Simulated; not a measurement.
# Co4Ir4As4, PBE: a self-consistent calculation at fixed positions

Program: an electronic-structure code (development build), plane waves with its own PAW datasets. The cell is a known structure type with other elements put in, then strained and with its atoms displaced. It was generated, and needn't be a real material.

## Input

Lengths are in Å, energies in eV and positions fractional. Keys for the starting density, mixing and convergence are left out.

```yaml
crystal:
  lattice:
    - [6.015654, -0.00595, -0.001735]
    - [-0.003766, 3.815072, 0.006423]
    - [-0.002061, 0.012052, 7.183808]
  atoms:
    - { symbol: Co, position: [0.869216, 0.239687, 0.05806] }
    - { symbol: Co, position: [0.641326, 0.759179, 0.550623] }
    - { symbol: Co, position: [0.361792, 0.245727, 0.444762] }
    - { symbol: Co, position: [0.11979, 0.733187, 0.944422] }
    - { symbol: Ir, position: [0.977719, 0.270874, 0.661603] }
    - { symbol: Ir, position: [0.539339, 0.711983, 0.161644] }
    - { symbol: Ir, position: [0.457088, 0.235528, 0.8398] }
    - { symbol: Ir, position: [0.015144, 0.794266, 0.336649] }
    - { symbol: As, position: [0.257125, 0.251487, 0.113523] }
    - { symbol: As, position: [0.286904, 0.754073, 0.611122] }
    - { symbol: As, position: [0.759335, 0.253544, 0.384435] }
    - { symbol: As, position: [0.736689, 0.757939, 0.870639] }
kpoints:
  mp_grid: { grid: [3, 5, 3], shift: [0.0, 0.5, 0.0] }
magnetization:
  spin_polarized: false
scf:
  occupations: { method: fermi_dirac }
  lower_state_search: "off"
hamiltonian:
  pseudopotentials: { kind: paw }
  xc: pbe
basis:
  ecutwfc: 420
```

## Result

- Free energy: -87669.2131 eV per cell, -7305.7678 eV per atom (its zero depends on the PAW datasets)
- Energy extrapolated to zero smearing: -87669.0214 eV per cell
- Valence electrons: 196
- k-points at the start of the run: 23
- Spin: not polarised

Electrons near each atom are the smooth valence density's integral over a sphere (radii in Å: Co 1.39, Ir 1.40, As 1.40). The spheres may overlap, only waves up to 11 Å⁻¹ are summed, and the values aren't ionic charges.

| Atom | Electrons |
|---|---|
| Co 1 | 16.97 |
| Co 2 | 17.26 |
| Co 3 | 17.09 |
| Co 4 | 16.96 |
| Ir 5 | 15.92 |
| Ir 6 | 16.01 |
| Ir 7 | 16.11 |
| Ir 8 | 16.02 |
| As 9 | 14.70 |
| As 10 | 14.66 |
| As 11 | 14.79 |
| As 12 | 14.62 |

Long-wave Fourier components of the smooth valence density, as its integral over the cell times exp(-iG·r), in electrons:

| h k l | d, Å | Re | Im |
|---|---|---|---|
| 0 0 1 | 7.184 | -0.97 | -0.14 |
| 1 0 0 | 6.016 | -1.12 | 1.60 |
| 1 0 -1 | 4.613 | 8.44 | 1.21 |
| 1 0 1 | 4.611 | 12.3 | -3.33 |
| 0 1 0 | 3.815 | 1.10 | -0.73 |
| 0 0 2 | 3.592 | 26.0 | 0.44 |
| 0 1 1 | 3.374 | -13.1 | -1.62 |
| 0 1 -1 | 3.365 | 7.08 | -0.34 |
| 1 -1 0 | 3.225 | 6.67 | 3.36 |
| 1 1 0 | 3.219 | -3.05 | -2.02 |
| 1 0 -2 | 3.085 | 8.99 | -4.04 |
| 1 0 2 | 3.083 | -9.32 | 0.20 |
| 2 0 0 | 3.008 | -6.62 | 6.29 |
| 1 -1 -1 | 2.945 | 0.79 | 4.52 |

This state isn't known to be the ground state.
